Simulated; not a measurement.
# CaPd, PBE with spin-orbit coupling: a self-consistent calculation at fixed positions

Program: an electronic-structure code (development build), plane waves with its own PAW datasets. The cell is a known structure type with other elements put in, at an estimated volume. It was generated, and needn't be a real material.

## Input

Lengths are in Å, energies in eV and positions fractional. Keys for the starting density, mixing and convergence are left out.

```yaml
crystal:
  lattice:
    - [3.357701, 0.0, 0.0]
    - [0.0, 3.357701, 0.0]
    - [0.0, 0.0, 3.357701]
  atoms:
    - { symbol: Ca, position: [0.5, 0.5, 0.5] }
    - { symbol: Pd, position: [0.0, 0.0, 0.0] }
kpoints:
  mp_grid: { grid: [5, 5, 5], shift: [0.0, 0.0, 0.0] }
magnetization:
  noncollinear: true
  spin_orbit: true
scf:
  occupations: { method: fermi_dirac }
hamiltonian:
  pseudopotentials: { kind: paw_fr }
  xc: pbe
basis:
  ecutwfc: 420
```

## Result

- Free energy: -8793.0418 eV per cell, -4396.5209 eV per atom (its zero depends on the PAW datasets)
- Energy extrapolated to zero smearing: -8793.0413 eV per cell
- Valence electrons: 28
- k-points at the start of the run: 10
- Spin: spinor wavefunctions, with every site's spin moment under 0.01 μB

Electrons near each atom are the smooth valence density's integral over a sphere (radii in Å: Ca 1.40, Pd 1.40). The spheres may overlap, only waves up to 11 Å⁻¹ are summed, and the values aren't ionic charges.

| Atom | Electrons |
|---|---|
| Ca 1 | 8.69 |
| Pd 2 | 17.32 |

Long-wave Fourier components of the smooth valence density, as its integral over the cell times exp(-iG·r), in electrons:

| h k l | d, Å | Re | Im |
|---|---|---|---|
| 0 0 1 | 3.358 | 6.53 | 0.00 |
| 0 1 0 | 3.358 | 6.53 | 0.00 |
| 1 0 0 | 3.358 | 6.53 | 0.00 |
| 0 1 1 | 2.374 | 13.8 | 0.00 |
| 0 1 -1 | 2.374 | 13.8 | 0.00 |
| 1 0 1 | 2.374 | 13.8 | 0.00 |
| 1 0 -1 | 2.374 | 13.8 | 0.00 |
| 1 1 0 | 2.374 | 13.8 | 0.00 |
| 1 -1 0 | 2.374 | 13.8 | 0.00 |
| 1 1 1 | 1.939 | 3.55 | 0.00 |
| 1 1 -1 | 1.939 | 3.55 | 0.00 |
| 1 -1 1 | 1.939 | 3.55 | 0.00 |
| 1 -1 -1 | 1.939 | 3.55 | 0.00 |
| 0 0 2 | 1.679 | 8.04 | 0.00 |

This state isn't known to be the ground state.
